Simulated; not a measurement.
# InCeAg2, a composed functional: a self-consistent calculation at fixed positions

Program: an electronic-structure code (development build), plane waves with its own PAW datasets. The cell is a crystal's, with a point defect. It was generated, and needn't be a real material.

## Input

Lengths are in Å, energies in eV and positions fractional. Keys for the starting density, mixing and convergence are left out.

```yaml
crystal:
  lattice:
    - [-0.065888, 3.599696, 3.684355]
    - [3.453038, 0.055896, 3.562572]
    - [3.593774, 3.618648, -0.08484]
  atoms:
    - { symbol: In, position: [0.481462, 0.504328, 0.494106] }
    - { symbol: Ce, position: [0.260934, 0.298561, 0.174167], spin: 1.0 }
    - { symbol: Ag, position: [0.732029, 0.736336, 0.738117] }
    - { symbol: Ag, position: [0.030287, 0.025662, 0.994266] }
kpoints:
  mp_grid: { grid: [3, 3, 3], shift: [0, 0, 0] }
magnetization:
  spin_polarized: true
scf:
  occupations: { method: fermi_dirac, width: 0.0692 }
hamiltonian:
  pseudopotentials: { kind: paw }
  xc: { preset: r2scan0, exx: 0.052 }
basis:
  ecutwfc: 500
```

## Result

The hybrid ran on the mesh above. Its free energy and density were then corrected to a 4×5×4 mesh, by adding the change that an r2SCAN run showed between the two meshes.

- Free energy: -27409.5090 eV per cell, -6852.3773 eV per atom (its zero depends on the PAW datasets)
- Valence electrons: 63
- k-points at the start of the run: 14
- Spin: collinear
- Total spin moment of the cell: about 1.2 μB

Electrons near each atom are the smooth valence density's integral over a sphere (radii in Å: In 1.40, Ce 1.40, Ag 1.40). The spheres may overlap, only waves up to 11 Å⁻¹ are summed, and the values aren't ionic charges. The spin moments are the program's own, from other spheres that don't overlap.

| Atom | Electrons | Spin moment, μB |
|---|---|---|
| In 1 | 11.56 | 0.04 |
| Ce 2 | 9.38 | 0.99 |
| Ag 3 | 18.02 | 0.01 |
| Ag 4 | 18.12 | 0.01 |

Long-wave Fourier components of the smooth valence density, as its integral over the cell times exp(-iG·r), in electrons:

| h k l | d, Å | Re | Im |
|---|---|---|---|
| 0 0 1 | 4.250 | 7.82 | 9.20 |
| 1 0 0 | 4.219 | 3.22 | 4.15 |
| 1 1 1 | 4.120 | 8.36 | -13.7 |
| 0 1 0 | 4.034 | 2.09 | 6.39 |
| 1 1 0 | 3.661 | 2.59 | -4.75 |
| 1 0 1 | 3.580 | 3.27 | -5.84 |
| 0 1 1 | 3.551 | 3.00 | -4.94 |
| 1 0 -1 | 2.626 | 32.0 | -3.40 |
| 2 1 1 | 2.574 | 29.7 | 0.46 |
| 1 1 2 | 2.549 | 30.0 | 3.51 |
| 0 1 -1 | 2.546 | 30.5 | -4.74 |
| 1 -1 0 | 2.495 | 30.9 | 1.62 |
| 1 2 1 | 2.479 | 28.8 | -1.17 |
| 2 1 0 | 2.235 | 6.82 | -13.1 |

This state isn't known to be the ground state. A hybrid can settle in a wrong state on a partly filled d or f shell, so these values are doubtful.
